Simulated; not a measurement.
# Au10Mn4, PBE: a self-consistent calculation at fixed positions

Program: an electronic-structure code (development build), plane waves with its own PAW datasets. The cell is strained, with displaced atoms. It was generated, and needn't be a real material.

## Input

Lengths are in Å, energies in eV and positions fractional. Keys for the starting density, mixing and convergence are left out.

```yaml
crystal:
  lattice:
    - [9.023641, -0.028745, -0.050966]
    - [-0.01237, 3.842405, -0.034929]
    - [-0.872789, -0.05407, 6.534884]
  atoms:
    - { symbol: Au, position: [0.427147, 0.980899, 0.264566] }
    - { symbol: Au, position: [0.913237, 0.526523, 0.293589] }
    - { symbol: Mn, position: [0.506828, 0.51024, 0.992754] }
    - { symbol: Au, position: [0.592098, 0.967363, 0.690106] }
    - { symbol: Au, position: [0.217059, 0.556552, 0.136939] }
    - { symbol: Mn, position: [0.998367, 0.981874, 0.006439] }
    - { symbol: Au, position: [0.288568, 0.014572, 0.836562] }
    - { symbol: Au, position: [0.072969, 0.501927, 0.675988] }
    - { symbol: Au, position: [0.719943, 0.039118, 0.150888] }
    - { symbol: Mn, position: [0.646627, 0.439635, 0.40484] }
    - { symbol: Mn, position: [0.148452, 0.972166, 0.447947] }
    - { symbol: Au, position: [0.354851, 0.47867, 0.566311] }
    - { symbol: Au, position: [0.859765, 0.987514, 0.547114] }
    - { symbol: Au, position: [0.782434, 0.423155, 0.865493] }
kpoints:
  mp_grid: { grid: [2, 5, 3], shift: [0.5, 0.5, 0.0] }
magnetization:
  spin_polarized: false
scf:
  occupations: { method: fermi_dirac }
  lower_state_search: "off"
hamiltonian:
  pseudopotentials: { kind: paw }
  xc: pbe
basis:
  ecutwfc: 420
```

## Result

- Free energy: -147080.2033 eV per cell, -10505.7288 eV per atom (its zero depends on the PAW datasets)
- Energy extrapolated to zero smearing: -147079.7093 eV per cell
- Valence electrons: 250
- k-points at the start of the run: 15
- Spin: not polarised

Electrons near each atom are the smooth valence density's integral over a sphere (radii in Å: Au 1.40, Mn 1.40). The spheres may overlap, only waves up to 11 Å⁻¹ are summed, and the values aren't ionic charges.

| Atom | Electrons |
|---|---|
| Au 1 | 17.97 |
| Au 2 | 18.12 |
| Mn 3 | 14.24 |
| Au 4 | 17.95 |
| Au 5 | 17.93 |
| Mn 6 | 14.18 |
| Au 7 | 17.94 |
| Au 8 | 18.01 |
| Au 9 | 18.14 |
| Mn 10 | 14.49 |
| Mn 11 | 14.45 |
| Au 12 | 17.96 |
| Au 13 | 18.10 |
| Au 14 | 18.01 |

Long-wave Fourier components of the smooth valence density, as its integral over the cell times exp(-iG·r), in electrons:

| h k l | d, Å | Re | Im |
|---|---|---|---|
| 1 0 0 | 8.937 | 0.26 | 3.76 |
| 0 0 1 | 6.529 | -7.66 | -1.95 |
| 1 0 -1 | 5.657 | -10.8 | 1.09 |
| 1 0 1 | 4.956 | 0.62 | 1.86 |
| 2 0 0 | 4.469 | -12.3 | 5.43 |
| 2 0 -1 | 3.951 | -11.6 | 0.56 |
| 0 1 0 | 3.842 | 2.47 | -0.28 |
| 1 -1 0 | 3.541 | -17.6 | -1.32 |
| 1 1 0 | 3.518 | 9.23 | 8.64 |
| 2 0 1 | 3.471 | 3.19 | -1.12 |
| 0 1 -1 | 3.337 | -6.63 | -2.16 |
| 0 1 1 | 3.286 | 5.30 | 0.07 |
| 0 0 2 | 3.264 | 0.30 | -9.95 |
| 1 0 -2 | 3.213 | 17.1 | 0.05 |

This state isn't known to be the ground state.
